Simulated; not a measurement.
# Li4Si2Ba2, r2SCAN with spin-orbit coupling: a self-consistent calculation at fixed positions

Program: an electronic-structure code (development build), plane waves with its own PAW datasets. The cell matches entry 7221325 of the Crystallography Open Database, at 1.008 times its volume per atom.

## Input

Lengths are in Å, energies in eV and positions fractional. Keys for the starting density, mixing and convergence are left out.

```yaml
crystal:
  lattice:
    - [4.75294, 0.0, 0.0]
    - [0.0, 6.768428, 0.0]
    - [0.0, 0.0, 6.267063]
  atoms:
    - { symbol: Li, position: [0.0, 0.25, 0.598] }
    - { symbol: Li, position: [0.0, 0.75, 0.598] }
    - { symbol: Li, position: [0.5, 0.25, 0.402] }
    - { symbol: Li, position: [0.5, 0.75, 0.402] }
    - { symbol: Si, position: [0.0, 0.5, 0.302] }
    - { symbol: Si, position: [0.5, 0.0, 0.698] }
    - { symbol: Ba, position: [0.0, 0.0, 0.098] }
    - { symbol: Ba, position: [0.5, 0.5, 0.902] }
kpoints:
  mp_grid: { grid: [4, 3, 3], shift: [0.5, 0.0, 0.0] }
magnetization:
  noncollinear: true
  spin_orbit: true
scf:
  occupations: { method: gaussian, width: 0.0177 }
hamiltonian:
  pseudopotentials: { kind: paw_fr }
  xc: r2scan
basis:
  ecutwfc: 500
```

## Result

- Free energy: -14002.5412 eV per cell, -1750.3176 eV per atom (its zero depends on the PAW datasets)
- Energy extrapolated to zero smearing: -14002.5404 eV per cell
- Valence electrons: 40
- k-points at the start of the run: 8
- Spin: spinor wavefunctions, with every site's spin moment under 0.01 μB

Electrons near each atom are the smooth valence density's integral over a sphere (radii in Å: Li 1.40, Si 1.40, Ba 1.40). The spheres may overlap, only waves up to 11 Å⁻¹ are summed, and the values aren't ionic charges.

| Atom | Electrons |
|---|---|
| Li 1 | 2.67 |
| Li 2 | 2.67 |
| Li 3 | 2.67 |
| Li 4 | 2.67 |
| Si 5 | 3.10 |
| Si 6 | 3.10 |
| Ba 7 | 7.35 |
| Ba 8 | 7.35 |

Long-wave Fourier components of the smooth valence density, as the integral over the cell of the density times exp(-iG·r), in electrons:

| h k l | d, Å | Re | Im |
|---|---|---|---|
| 0 0 1 | 6.267 | 1.63 | 0.00 |
| 0 1 1 | 4.598 | 0.00 | -1.90 |
| 0 1 -1 | 4.598 | 0.00 | 1.90 |
| 1 1 0 | 3.890 | 5.97 | 0.00 |
| 1 -1 0 | 3.890 | 5.97 | 0.00 |
| 1 0 1 | 3.787 | 0.00 | -4.60 |
| 1 0 -1 | 3.787 | 0.00 | 4.60 |
| 0 2 0 | 3.384 | 3.55 | 0.00 |
| 1 1 1 | 3.305 | 7.46 | 0.00 |
| 1 1 -1 | 3.305 | 7.46 | 0.00 |
| 1 -1 1 | 3.305 | 7.46 | 0.00 |
| 1 -1 -1 | 3.305 | 7.46 | 0.00 |
| 0 0 2 | 3.134 | 3.17 | 0.00 |
| 0 2 1 | 2.978 | 10.9 | 0.00 |

This state isn't known to be the ground state.
